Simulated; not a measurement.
# F6KCCs2, r2SCAN0: a self-consistent calculation at fixed positions

Program: an electronic-structure code (development build), plane waves with its own PAW datasets. The cell is a known structure type with other elements put in, at an estimated volume. It was generated, and needn't be a real material.

## Input

Lengths are in Å, energies in eV and positions fractional. Keys for the starting density, mixing and convergence are left out.

```yaml
crystal:
  lattice:
    - [0.0, 4.523578, 4.523578]
    - [4.523578, 0.0, 4.523578]
    - [4.523578, 4.523578, 0.0]
  atoms:
    - { symbol: F, position: [0.77, 0.23, 0.23] }
    - { symbol: F, position: [0.23, 0.77, 0.23] }
    - { symbol: F, position: [0.23, 0.77, 0.77] }
    - { symbol: F, position: [0.77, 0.23, 0.77] }
    - { symbol: F, position: [0.23, 0.23, 0.77] }
    - { symbol: F, position: [0.77, 0.77, 0.23] }
    - { symbol: K, position: [0.5, 0.5, 0.5] }
    - { symbol: C, position: [0.0, 0.0, 0.0] }
    - { symbol: Cs, position: [0.25, 0.25, 0.25] }
    - { symbol: Cs, position: [0.75, 0.75, 0.75] }
kpoints:
  mp_grid: { grid: [2, 2, 2], shift: [0, 0, 0] }
magnetization:
  spin_polarized: false
scf:
  occupations: { method: fermi_dirac, width: 0.023 }
hamiltonian:
  pseudopotentials: { kind: paw }
  xc: r2scan0
basis:
  ecutwfc: 500
```

## Result

The hybrid ran on the mesh above. Its free energy and density were then corrected to a 4×4×4 mesh, by adding the change that an r2SCAN run showed between the two meshes.

- Free energy: -18019.3147 eV per cell, -1801.9315 eV per atom (its zero depends on the PAW datasets)
- Valence electrons: 73
- k-points at the start of the run: 3
- Spin: not polarised

Electrons near each atom are the smooth valence density's integral over a sphere (radii in Å: F 0.96, K 1.40, C 1.06, Cs 1.40). The spheres may overlap, only waves up to 11 Å⁻¹ are summed, and the values aren't ionic charges.

| Atom | Electrons |
|---|---|
| F 1 | 6.63 |
| F 2 | 6.63 |
| F 3 | 6.63 |
| F 4 | 6.63 |
| F 5 | 6.63 |
| F 6 | 6.63 |
| K 7 | 7.95 |
| C 8 | 2.57 |
| Cs 9 | 6.69 |
| Cs 10 | 6.69 |

Long-wave Fourier components of the smooth valence density, as its integral over the cell times exp(-iG·r), in electrons:

| h k l | d, Å | Re | Im |
|---|---|---|---|
| 0 0 1 | 5.223 | 0.76 | 0.00 |
| 0 1 0 | 5.223 | 0.76 | 0.00 |
| 1 0 0 | 5.223 | 0.76 | 0.00 |
| 1 1 1 | 5.223 | 0.76 | 0.00 |
| 0 1 1 | 4.524 | 11.8 | 0.00 |
| 1 0 1 | 4.524 | 11.8 | 0.00 |
| 1 1 0 | 4.524 | 11.8 | 0.00 |
| 1 2 1 | 3.199 | 3.34 | 0.00 |
| 2 1 1 | 3.199 | 3.34 | 0.00 |
| 0 1 -1 | 3.199 | 3.34 | 0.00 |
| 1 0 -1 | 3.199 | 3.34 | 0.00 |
| 1 1 2 | 3.199 | 3.34 | 0.00 |
| 1 -1 0 | 3.199 | 3.34 | 0.00 |
| 0 1 2 | 2.728 | -4.31 | 0.00 |

This state isn't known to be the ground state.
